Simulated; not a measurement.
# K2IrBr6, r2SCAN: a self-consistent calculation at fixed positions

Program: an electronic-structure code (development build), plane waves with its own PAW datasets. The cell is a known structure type with other elements put in, then strained and with its atoms displaced. It was generated, and needn't be a real material.

## Input

Lengths are in Å, energies in eV and positions fractional. Keys for the starting density, mixing and convergence are left out.

```yaml
crystal:
  lattice:
    - [0.01308, 5.135994, 5.163935]
    - [5.101552, 0.08248, 5.094534]
    - [5.137273, 5.102314, 0.046759]
  atoms:
    - { symbol: K, position: [0.264303, 0.258673, 0.224158] }
    - { symbol: K, position: [0.756602, 0.753724, 0.743322] }
    - { symbol: Ir, position: [0.990682, 0.001758, 0.019944] }
    - { symbol: Br, position: [0.74936, 0.239786, 0.240916] }
    - { symbol: Br, position: [0.250747, 0.742532, 0.239532] }
    - { symbol: Br, position: [0.250344, 0.761211, 0.742922] }
    - { symbol: Br, position: [0.755105, 0.240706, 0.757066] }
    - { symbol: Br, position: [0.233053, 0.256118, 0.76044] }
    - { symbol: Br, position: [0.761212, 0.751958, 0.238371] }
kpoints:
  mp_grid: { grid: [3, 3, 3], shift: [0.5, 0.0, 0.5] }
magnetization:
  spin_polarized: false
scf:
  occupations: { method: fermi_dirac }
  lower_state_search: "off"
hamiltonian:
  pseudopotentials: { kind: paw }
  xc: r2scan
basis:
  ecutwfc: 500
```

## Result

- Free energy: -31800.4534 eV per cell, -3533.3837 eV per atom (its zero depends on the PAW datasets)
- Energy extrapolated to zero smearing: -31800.3466 eV per cell
- Valence electrons: 77
- k-points at the start of the run: 14
- Spin: not polarised

Electrons near each atom are the smooth valence density's integral over a sphere (radii in Å: K 1.40, Ir 1.40, Br 1.40). The spheres may overlap, only waves up to 11 Å⁻¹ are summed, and the values aren't ionic charges.

| Atom | Electrons |
|---|---|
| K 1 | 7.79 |
| K 2 | 7.79 |
| Ir 3 | 15.94 |
| Br 4 | 6.20 |
| Br 5 | 6.14 |
| Br 6 | 6.07 |
| Br 7 | 6.10 |
| Br 8 | 6.10 |
| Br 9 | 6.13 |

Long-wave Fourier components of the smooth valence density, as its integral over the cell times exp(-iG·r), in electrons:

| h k l | d, Å | Re | Im |
|---|---|---|---|
| 1 1 1 | 5.942 | 15.8 | -0.97 |
| 1 0 0 | 5.922 | 15.3 | 0.83 |
| 0 0 1 | 5.870 | 16.7 | -1.60 |
| 0 1 0 | 5.815 | 14.9 | -0.12 |
| 0 1 1 | 5.113 | 10.0 | -2.85 |
| 1 1 0 | 5.105 | 10.2 | 2.53 |
| 1 0 1 | 5.077 | 10.1 | -0.60 |
| 2 1 1 | 3.642 | 15.4 | -0.97 |
| 1 0 -1 | 3.621 | 15.0 | 0.24 |
| 1 1 2 | 3.620 | 15.1 | -2.38 |
| 1 2 1 | 3.604 | 15.3 | -0.91 |
| 1 -1 0 | 3.585 | 15.2 | 1.33 |
| 0 1 -1 | 3.559 | 15.0 | -0.80 |
| 2 1 0 | 3.098 | 9.48 | 0.96 |

This state isn't known to be the ground state.
